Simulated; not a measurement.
# Sc2Al2O2C2, PBE: a self-consistent calculation at fixed positions

Program: an electronic-structure code (development build), plane waves with its own PAW datasets. The cell is strained, with displaced atoms. It was generated, and needn't be a real material.

## Input

Lengths are in Å, energies in eV and positions fractional. Keys for the starting density, mixing and convergence are left out.

```yaml
crystal:
  lattice:
    - [1.581079, 2.745604, 0.035223]
    - [-1.620161, 2.768168, 0.00382]
    - [0.10973, -1.768509, 9.701041]
  atoms:
    - { symbol: Sc, position: [0.040041, 0.999334, 0.001045] }
    - { symbol: Sc, position: [0.510741, 0.474589, 0.499835] }
    - { symbol: Al, position: [0.736553, 0.729115, 0.215277] }
    - { symbol: Al, position: [0.237022, 0.271134, 0.772177] }
    - { symbol: O, position: [0.184476, 0.193893, 0.605435] }
    - { symbol: O, position: [0.804596, 0.783748, 0.399547] }
    - { symbol: C, position: [0.593831, 0.666838, 0.856789] }
    - { symbol: C, position: [0.404151, 0.359634, 0.146076] }
kpoints:
  mp_grid: { grid: [7, 6, 2], shift: [0.5, 0.0, 0.5] }
magnetization:
  spin_polarized: false
scf:
  occupations: { method: fermi_dirac }
  lower_state_search: "off"
hamiltonian:
  pseudopotentials: { kind: paw }
  xc: pbe
basis:
  ecutwfc: 420
```

## Result

- Free energy: -6990.8501 eV per cell, -873.8563 eV per atom (its zero depends on the PAW datasets)
- Energy extrapolated to zero smearing: -6990.8437 eV per cell
- Valence electrons: 48
- k-points at the start of the run: 42
- Spin: not polarised

Electrons near each atom are the smooth valence density's integral over a sphere (radii in Å: Sc 1.40, Al 1.40, O 0.95, C 1.06). The spheres may overlap, only waves up to 11 Å⁻¹ are summed, and the values aren't ionic charges.

| Atom | Electrons |
|---|---|
| Sc 1 | 10.11 |
| Sc 2 | 10.17 |
| Al 3 | 3.53 |
| Al 4 | 3.94 |
| O 5 | 5.92 |
| O 6 | 5.85 |
| C 7 | 4.01 |
| C 8 | 4.08 |

Long-wave Fourier components of the smooth valence density, as its integral over the cell times exp(-iG·r), in electrons:

| h k l | d, Å | Re | Im |
|---|---|---|---|
| 0 0 1 | 9.712 | -3.54 | 0.06 |
| 0 0 2 | 4.856 | 15.4 | -0.38 |
| 0 0 3 | 3.237 | -2.41 | -0.28 |
| 0 1 0 | 2.770 | -0.24 | -0.55 |
| 1 0 0 | 2.745 | -0.81 | -1.02 |
| 0 1 -1 | 2.741 | 5.55 | 0.31 |
| 1 1 -1 | 2.740 | -1.54 | -1.39 |
| 1 1 0 | 2.716 | 4.15 | -1.67 |
| 1 0 -1 | 2.691 | 3.23 | -2.21 |
| 1 0 1 | 2.594 | 9.54 | -1.66 |
| 0 1 1 | 2.593 | 10.2 | 1.47 |
| 1 1 -2 | 2.566 | 10.2 | -0.15 |
| 0 1 -2 | 2.523 | 11.8 | -0.19 |
| 1 1 1 | 2.506 | 10.9 | -1.45 |

This state isn't known to be the ground state.
